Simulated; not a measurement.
# Cd2Br4, a composed functional: a self-consistent calculation at fixed positions

Program: an electronic-structure code (development build), plane waves with its own PAW datasets. The cell is strained, with displaced atoms. It was generated, and needn't be a real material.

## Input

Lengths are in Å, energies in eV and positions fractional. Keys for the starting density, mixing and convergence are left out.

```yaml
crystal:
  lattice:
    - [5.839488, 3.30198, 0.089762]
    - [-2.003495, 3.400705, -0.016804]
    - [2.030445, 1.11856, 6.406221]
  atoms:
    - { symbol: Cd, position: [0.995407, 0.011538, 0.99023] }
    - { symbol: Cd, position: [0.529881, 0.495276, 0.997518] }
    - { symbol: Br, position: [0.255626, 0.518246, 0.73347] }
    - { symbol: Br, position: [0.732359, 0.015194, 0.761677] }
    - { symbol: Br, position: [0.24035, 0.00471, 0.268846] }
    - { symbol: Br, position: [0.743199, 0.508384, 0.265059] }
kpoints:
  mp_grid: { grid: [3, 5, 3], shift: [0.0, 0.0, 0.0] }
magnetization:
  spin_polarized: false
scf:
  occupations: { method: fermi_dirac }
  lower_state_search: "off"
hamiltonian:
  pseudopotentials: { kind: paw }
  xc: { exchange: { rpbe: 0.19, rpw86: 0.81 }, correlation: pbesol }
basis:
  ecutwfc: 420
```

## Result

- Free energy: -27887.5810 eV per cell, -4647.9302 eV per atom (its zero depends on the PAW datasets)
- Energy extrapolated to zero smearing: -27887.5810 eV per cell
- Valence electrons: 68
- k-points at the start of the run: 23
- Spin: not polarised

Electrons near each atom are the smooth valence density's integral over a sphere (radii in Å: Cd 1.40, Br 1.40). The spheres may overlap, only waves up to 11 Å⁻¹ are summed, and the values aren't ionic charges.

| Atom | Electrons |
|---|---|
| Cd 1 | 18.57 |
| Cd 2 | 18.66 |
| Br 3 | 6.05 |
| Br 4 | 6.14 |
| Br 5 | 6.04 |
| Br 6 | 6.07 |

Long-wave Fourier components of the smooth valence density, as its integral over the cell times exp(-iG·r), in electrons:

| h k l | d, Å | Re | Im |
|---|---|---|---|
| 0 0 1 | 6.375 | 34.4 | 1.32 |
| 1 0 0 | 6.277 | -0.42 | 3.71 |
| 1 0 1 | 5.559 | 0.19 | 4.76 |
| 0 1 0 | 3.946 | -0.02 | -1.41 |
| 1 0 -1 | 3.846 | 0.22 | 4.10 |
| 0 1 -1 | 3.368 | 0.38 | -2.19 |
| 1 -1 0 | 3.362 | 28.0 | -1.70 |
| 1 0 2 | 3.360 | -0.60 | 4.38 |
| 0 1 1 | 3.343 | 0.54 | -0.87 |
| 1 1 0 | 3.320 | 28.8 | -2.90 |
| 2 0 1 | 3.317 | 28.1 | -3.28 |
| 1 -1 1 | 3.248 | 14.7 | -1.50 |
| 1 1 1 | 3.189 | 15.1 | -0.79 |
| 0 0 2 | 3.187 | 15.3 | 3.32 |

This state isn't known to be the ground state.
